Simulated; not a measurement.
# Li2Rb4P2H8, r2SCAN: a self-consistent calculation at fixed positions

Program: an electronic-structure code (development build), plane waves with its own PAW datasets. The cell is a known structure type with other elements put in, then strained and with its atoms displaced. It was generated, and needn't be a real material.

## Input

Lengths are in Å, energies in eV and positions fractional. Keys for the starting density, mixing and convergence are left out.

```yaml
crystal:
  lattice:
    - [5.687922, -0.029388, -0.039875]
    - [2.873618, -5.690241, -0.01318]
    - [0.054905, 0.00922, -7.698848]
  atoms:
    - { symbol: Li, position: [0.708379, 0.587505, 0.96185] }
    - { symbol: Li, position: [0.296865, 0.406039, 0.46914] }
    - { symbol: Rb, position: [0.10265, 0.785679, 0.201068] }
    - { symbol: Rb, position: [0.901628, 0.208908, 0.710725] }
    - { symbol: Rb, position: [0.442158, 0.120573, 0.057677] }
    - { symbol: Rb, position: [0.558631, 0.875986, 0.558478] }
    - { symbol: P, position: [0.184761, 0.618738, 0.761401] }
    - { symbol: P, position: [0.818677, 0.376025, 0.260293] }
    - { symbol: H, position: [0.139187, 0.72861, 0.579467] }
    - { symbol: H, position: [0.858009, 0.273383, 0.08158] }
    - { symbol: H, position: [0.326253, 0.337933, 0.735333] }
    - { symbol: H, position: [0.666894, 0.665893, 0.238197] }
    - { symbol: H, position: [0.369272, 0.694744, 0.856436] }
    - { symbol: H, position: [0.62677, 0.311722, 0.359267] }
    - { symbol: H, position: [0.939693, 0.687082, 0.856095] }
    - { symbol: H, position: [0.082386, 0.310403, 0.362689] }
kpoints:
  mp_grid: { grid: [4, 3, 3], shift: [0.0, 0.5, 0.0] }
magnetization:
  spin_polarized: false
scf:
  occupations: { method: fermi_dirac, width: 0.0439 }
  lower_state_search: "off"
hamiltonian:
  pseudopotentials: { kind: paw }
  xc: r2scan
basis:
  ecutwfc: 500
```

## Result

- Free energy: -15160.1960 eV per cell, -947.5122 eV per atom (its zero depends on the PAW datasets)
- Energy extrapolated to zero smearing: -15160.1714 eV per cell
- Valence electrons: 60
- k-points at the start of the run: 19
- Spin: not polarised

Electrons near each atom are the smooth valence density's integral over a sphere (radii in Å: Li 1.40, Rb 1.40, P 1.39, H 0.66). The spheres may overlap, only waves up to 11 Å⁻¹ are summed, and the values aren't ionic charges.

| Atom | Electrons |
|---|---|
| Li 1 | 2.84 |
| Li 2 | 2.91 |
| Rb 3 | 7.52 |
| Rb 4 | 7.52 |
| Rb 5 | 7.52 |
| Rb 6 | 7.52 |
| P 7 | 5.09 |
| P 8 | 4.97 |
| H 9 | 0.69 |
| H 10 | 0.71 |
| H 11 | 0.67 |
| H 12 | 0.65 |
| H 13 | 0.68 |
| H 14 | 0.69 |
| H 15 | 0.73 |
| H 16 | 0.67 |

Long-wave Fourier components of the smooth valence density, as its integral over the cell times exp(-iG·r), in electrons:

| h k l | d, Å | Re | Im |
|---|---|---|---|
| 0 0 1 | 7.698 | 0.39 | 0.28 |
| 0 1 0 | 5.675 | 1.23 | 0.00 |
| 1 1 0 | 5.106 | -0.59 | 0.00 |
| 1 0 0 | 5.064 | 0.41 | -0.32 |
| 0 1 -1 | 4.574 | -1.56 | -1.22 |
| 0 1 1 | 4.563 | 1.72 | -1.14 |
| 1 1 1 | 4.278 | 2.12 | 1.69 |
| 1 0 1 | 4.257 | -0.93 | -0.84 |
| 1 1 -1 | 4.233 | -1.46 | 1.57 |
| 1 0 -1 | 4.204 | 1.47 | -1.11 |
| 0 0 2 | 3.849 | -3.86 | -8.78 |
| 0 1 -2 | 3.189 | 3.09 | 7.86 |
| 0 1 2 | 3.182 | 3.97 | -7.56 |
| 1 2 0 | 3.165 | -7.87 | -0.12 |

This state isn't known to be the ground state.
